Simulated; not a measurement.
# GeSrP2O7, a composed functional: a self-consistent calculation at fixed positions

Program: an electronic-structure code (development build), plane waves with its own PAW datasets. The cell is a crystal's, with a point defect. It was generated, and needn't be a real material.

## Input

Lengths are in Å, energies in eV and positions fractional. Keys for the starting density, mixing and convergence are left out.

```yaml
crystal:
  lattice:
    - [3.905019, 2.514905, -0.042746]
    - [3.93781, -2.565778, 0.046799]
    - [0.515824, 0.126171, -7.33146]
  atoms:
    - { symbol: Ge, position: [0.016188, 0.979329, 0.018776] }
    - { symbol: Sr, position: [0.976549, 0.010303, 0.507282] }
    - { symbol: P, position: [0.361453, 0.387805, 0.791463] }
    - { symbol: P, position: [0.622984, 0.6545, 0.22213] }
    - { symbol: O, position: [0.242769, 0.210527, 0.942522] }
    - { symbol: O, position: [0.748144, 0.768137, 0.044931] }
    - { symbol: O, position: [0.298293, 0.311723, 0.596405] }
    - { symbol: O, position: [0.713707, 0.686039, 0.399606] }
    - { symbol: O, position: [0.72514, 0.233339, 0.795587] }
    - { symbol: O, position: [0.736874, 0.283278, 0.193345] }
    - { symbol: O, position: [0.281341, 0.763316, 0.171592] }
kpoints:
  mp_grid: { grid: [4, 4, 3], shift: [0.0, 0.5, 0.0] }
magnetization:
  spin_polarized: false
scf:
  occupations: { method: fermi_dirac }
  lower_state_search: "off"
hamiltonian:
  pseudopotentials: { kind: paw }
  xc:
    exchange: { pbe: { weight: 1.0, kappa: 0.829, mu: 0.1472 } }
    correlation: lyp
basis:
  ecutwfc: 420
```

## Result

- Free energy: -13187.3664 eV per cell, -1198.8515 eV per atom (its zero depends on the PAW datasets)
- Energy extrapolated to zero smearing: -13187.3663 eV per cell
- Valence electrons: 76
- k-points at the start of the run: 24
- Spin: not polarised

Electrons near each atom are the smooth valence density's integral over a sphere (radii in Å: Ge 1.40, Sr 1.40, P 1.39, O 0.95). The spheres may overlap, only waves up to 11 Å⁻¹ are summed, and the values aren't ionic charges.

| Atom | Electrons |
|---|---|
| Ge 1 | 14.20 |
| Sr 2 | 8.02 |
| P 3 | 8.06 |
| P 4 | 9.99 |
| O 5 | 5.92 |
| O 6 | 5.92 |
| O 7 | 5.82 |
| O 8 | 5.97 |
| O 9 | 5.89 |
| O 10 | 5.87 |
| O 11 | 6.06 |

Long-wave Fourier components of the smooth valence density, as its integral over the cell times exp(-iG·r), in electrons:

| h k l | d, Å | Re | Im |
|---|---|---|---|
| 0 0 1 | 7.328 | 13.9 | -5.64 |
| 0 1 0 | 4.290 | 11.4 | -3.63 |
| 1 0 0 | 4.230 | 8.80 | 4.89 |
| 1 1 0 | 3.912 | 13.1 | -0.44 |
| 1 0 1 | 3.775 | 13.1 | -1.61 |
| 0 1 1 | 3.716 | 25.1 | 1.31 |
| 0 1 -1 | 3.688 | -7.59 | 1.32 |
| 0 0 2 | 3.664 | 12.3 | -6.46 |
| 1 0 -1 | 3.561 | -1.78 | -0.78 |
| 1 1 1 | 3.556 | -2.73 | -6.37 |
| 1 1 -1 | 3.354 | 16.5 | 3.15 |
| 1 0 2 | 2.866 | 10.5 | -6.15 |
| 0 1 2 | 2.798 | 16.3 | 3.35 |
| 0 1 -2 | 2.774 | 13.3 | 7.11 |

This state isn't known to be the ground state.
